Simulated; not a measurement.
# CeAs, PBE: a self-consistent calculation at fixed positions

Program: an electronic-structure code (development build), plane waves with its own PAW datasets. The cell is a slab in vacuum. It was generated, and needn't be a real material.

## Input

Lengths are in Å, energies in eV and positions fractional. Keys for the starting density, mixing and convergence are left out.

```yaml
crystal:
  lattice:
    - [4.390197, 0.0, 0.0]
    - [-2.214436, 7.019439, 0.0]
    - [0.0, 0.0, 13.45652]
  atoms:
    - { symbol: Ce, position: [0.755374, 0.366885, 0.079935] }
    - { symbol: As, position: [0.443873, 0.641765, 0.038456] }
kpoints:
  mp_grid: { grid: [4, 3, 1], shift: [0.0, 0.0, 0.0] }
magnetization:
  spin_polarized: true
scf:
  occupations: { method: gaussian, width: 0.0476 }
hamiltonian:
  pseudopotentials: { kind: paw }
  xc: pbe
basis:
  ecutwfc: 420
```

## Result

- Free energy: -11430.1444 eV per cell, -5715.0722 eV per atom (its zero depends on the PAW datasets)
- Energy extrapolated to zero smearing: -11430.1444 eV per cell
- Valence electrons: 27
- k-points at the start of the run: 7
- Spin: collinear
- Total spin moment of the cell: about 1.0 μB

Electrons near each atom are the smooth valence density's integral over a sphere (radii in Å: Ce 1.40, As 1.40). The spheres may overlap, only waves up to 11 Å⁻¹ are summed, and the values aren't ionic charges. The spin moments are the program's own, from other spheres that don't overlap.

| Atom | Electrons | Spin moment, μB |
|---|---|---|
| Ce 1 | 9.30 | 1.04 |
| As 2 | 13.85 | -0.07 |

Long-wave Fourier components of the smooth valence density, as its integral over the cell times exp(-iG·r), in electrons:

| h k l | d, Å | Re | Im |
|---|---|---|---|
| 0 0 1 | 13.457 | 24.2 | -8.87 |
| 0 1 0 | 7.019 | -15.4 | 4.06 |
| 0 0 2 | 6.728 | 17.4 | -14.5 |
| 0 1 1 | 6.224 | -14.5 | 9.57 |
| 0 1 -1 | 6.224 | -13.3 | -0.48 |
| 0 1 2 | 4.857 | -10.4 | 13.9 |
| 0 1 -2 | 4.857 | -9.77 | -2.71 |
| 0 0 3 | 4.486 | 9.72 | -15.9 |
| 1 -1 0 | 4.193 | -1.12 | 7.11 |
| 1 0 0 | 4.187 | -11.1 | 2.50 |
| 1 -1 1 | 4.003 | 0.17 | 8.61 |
| 1 -1 -1 | 4.003 | -1.27 | 5.73 |
| 1 0 1 | 3.998 | -8.44 | 4.28 |
| 1 0 -1 | 3.998 | -12.7 | -0.89 |

This state isn't known to be the ground state. An open f shell has many self-consistent states, and a run often ends in a higher one.
